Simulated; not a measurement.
# Ag2O2S2La2, a composed functional: a self-consistent calculation at fixed positions

Program: an electronic-structure code (development build), plane waves with its own PAW datasets. The cell is strained, with displaced atoms. It was generated, and needn't be a real material.

## Input

Lengths are in Å, energies in eV and positions fractional. Keys for the starting density, mixing and convergence are left out.

```yaml
crystal:
  lattice:
    - [3.98015, -0.001303, 0.000516]
    - [-0.001303, 3.978204, 0.001203]
    - [0.001151, 0.002684, 8.879851]
  atoms:
    - { symbol: Ag, position: [0.759862, 0.244359, 0.496175] }
    - { symbol: Ag, position: [0.262287, 0.739847, 0.502145] }
    - { symbol: O, position: [0.754414, 0.264347, 0.002828] }
    - { symbol: O, position: [0.239561, 0.765007, 0.003625] }
    - { symbol: S, position: [0.238551, 0.252142, 0.698527] }
    - { symbol: S, position: [0.750169, 0.745958, 0.297599] }
    - { symbol: La, position: [0.281406, 0.261142, 0.139701] }
    - { symbol: La, position: [0.755657, 0.733473, 0.851449] }
kpoints:
  mp_grid: { grid: [5, 5, 2], shift: [0.5, 0.5, 0.0] }
magnetization:
  spin_polarized: false
scf:
  occupations: { method: fermi_dirac, width: 0.0201 }
  lower_state_search: "off"
hamiltonian:
  pseudopotentials: { kind: paw }
  xc: { exchange: r2scan, correlation: pbe }
basis:
  ecutwfc: 500
```

## Result

- Free energy: -30696.7657 eV per cell, -3837.0957 eV per atom (its zero depends on the PAW datasets)
- Energy extrapolated to zero smearing: -30696.7657 eV per cell
- Valence electrons: 84
- k-points at the start of the run: 26
- Spin: not polarised

Electrons near each atom are the smooth valence density's integral over a sphere (radii in Å: Ag 1.40, O 0.95, S 1.32, La 1.40). The spheres may overlap, only waves up to 11 Å⁻¹ are summed, and the values aren't ionic charges.

| Atom | Electrons |
|---|---|
| Ag 1 | 18.13 |
| Ag 2 | 18.12 |
| O 3 | 5.79 |
| O 4 | 5.78 |
| S 5 | 5.43 |
| S 6 | 5.40 |
| La 7 | 8.32 |
| La 8 | 8.24 |

Long-wave Fourier components of the smooth valence density, as its integral over the cell times exp(-iG·r), in electrons:

| h k l | d, Å | Re | Im |
|---|---|---|---|
| 0 0 1 | 8.880 | -15.8 | -0.17 |
| 0 0 2 | 4.440 | 32.0 | -0.47 |
| 1 0 0 | 3.980 | -0.41 | 0.12 |
| 0 1 0 | 3.978 | -1.59 | -0.05 |
| 1 0 1 | 3.632 | -1.03 | 1.04 |
| 1 0 -1 | 3.632 | 1.14 | -1.27 |
| 0 1 1 | 3.631 | -2.24 | -0.30 |
| 0 1 -1 | 3.630 | 2.04 | -0.02 |
| 1 0 2 | 2.964 | -11.4 | 0.34 |
| 0 1 2 | 2.964 | -9.77 | -0.59 |
| 1 0 -2 | 2.963 | 11.8 | -1.33 |
| 0 1 -2 | 2.962 | 9.60 | -0.40 |
| 0 0 3 | 2.960 | -18.9 | -1.39 |
| 1 -1 0 | 2.815 | -20.9 | 1.10 |

This state isn't known to be the ground state.
